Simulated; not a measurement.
# Cl6In2N6, PBE: a self-consistent calculation at fixed positions

Program: an electronic-structure code (development build), plane waves with its own PAW datasets. The cell is a known structure type with other elements put in, then strained and with its atoms displaced. It was generated, and needn't be a real material.

## Input

Lengths are in Å, energies in eV and positions fractional. Keys for the starting density, mixing and convergence are left out.

```yaml
crystal:
  lattice:
    - [7.314199, 0.145128, 0.075585]
    - [-3.531415, 6.208597, -0.00053]
    - [0.053918, 0.030692, 5.050646]
  atoms:
    - { symbol: Cl, position: [0.33212, 0.278937, 0.248599] }
    - { symbol: Cl, position: [0.070304, 0.350908, 0.753921] }
    - { symbol: Cl, position: [0.703916, 0.058307, 0.229718] }
    - { symbol: Cl, position: [0.6426, 0.697173, 0.717581] }
    - { symbol: Cl, position: [0.915737, 0.646405, 0.279392] }
    - { symbol: Cl, position: [0.281559, 0.928429, 0.757546] }
    - { symbol: In, position: [0.357074, 0.666993, 0.263846] }
    - { symbol: In, position: [0.675117, 0.327972, 0.738141] }
    - { symbol: "N", position: [0.079074, 0.399947, 0.220565] }
    - { symbol: "N", position: [0.682873, 0.090502, 0.725685] }
    - { symbol: "N", position: [0.600145, 0.708697, 0.241391] }
    - { symbol: "N", position: [0.882316, 0.575574, 0.734858] }
    - { symbol: "N", position: [0.275129, 0.910421, 0.276247] }
    - { symbol: "N", position: [0.414945, 0.322201, 0.777861] }
kpoints:
  mp_grid: { grid: [3, 3, 4], shift: [0.5, 0.0, 0.5] }
magnetization:
  spin_polarized: false
scf:
  occupations: { method: fermi_dirac }
  lower_state_search: "off"
hamiltonian:
  pseudopotentials: { kind: paw }
  xc: pbe
basis:
  ecutwfc: 420
```

## Result

- Free energy: -19943.3110 eV per cell, -1424.5222 eV per atom (its zero depends on the PAW datasets)
- Energy extrapolated to zero smearing: -19943.0968 eV per cell
- Valence electrons: 98
- k-points at the start of the run: 18
- Spin: not polarised

Electrons near each atom are the smooth valence density's integral over a sphere (radii in Å: Cl 1.28, In 1.40, N 1.02). The spheres may overlap, only waves up to 11 Å⁻¹ are summed, and the values aren't ionic charges.

| Atom | Electrons |
|---|---|
| Cl 1 | 6.01 |
| Cl 2 | 6.00 |
| Cl 3 | 6.01 |
| Cl 4 | 6.01 |
| Cl 5 | 5.95 |
| Cl 6 | 5.99 |
| In 7 | 12.58 |
| In 8 | 13.30 |
| N 9 | 4.37 |
| N 10 | 4.67 |
| N 11 | 4.81 |
| N 12 | 4.73 |
| N 13 | 4.34 |
| N 14 | 4.48 |

Long-wave Fourier components of the smooth valence density, as its integral over the cell times exp(-iG·r), in electrons:

| h k l | d, Å | Re | Im |
|---|---|---|---|
| 1 0 0 | 6.428 | -13.7 | 1.94 |
| 0 1 0 | 6.277 | -13.0 | -0.30 |
| 1 -1 0 | 6.210 | -11.2 | 0.49 |
| 0 0 1 | 5.050 | -2.59 | 0.17 |
| 1 0 1 | 4.018 | -16.8 | -1.52 |
| 0 1 1 | 3.957 | 18.7 | -4.34 |
| 1 -1 1 | 3.941 | 18.8 | -1.02 |
| 1 0 -1 | 3.925 | 17.5 | -1.65 |
| 0 1 -1 | 3.913 | -17.6 | -1.32 |
| 1 -1 -1 | 3.895 | -16.8 | 4.22 |
| 1 1 0 | 3.695 | -1.77 | -3.58 |
| 2 -1 0 | 3.654 | -1.61 | -4.99 |
| 1 -2 0 | 3.571 | -2.04 | -2.81 |
| 2 0 0 | 3.214 | -12.1 | -0.61 |

This state isn't known to be the ground state.
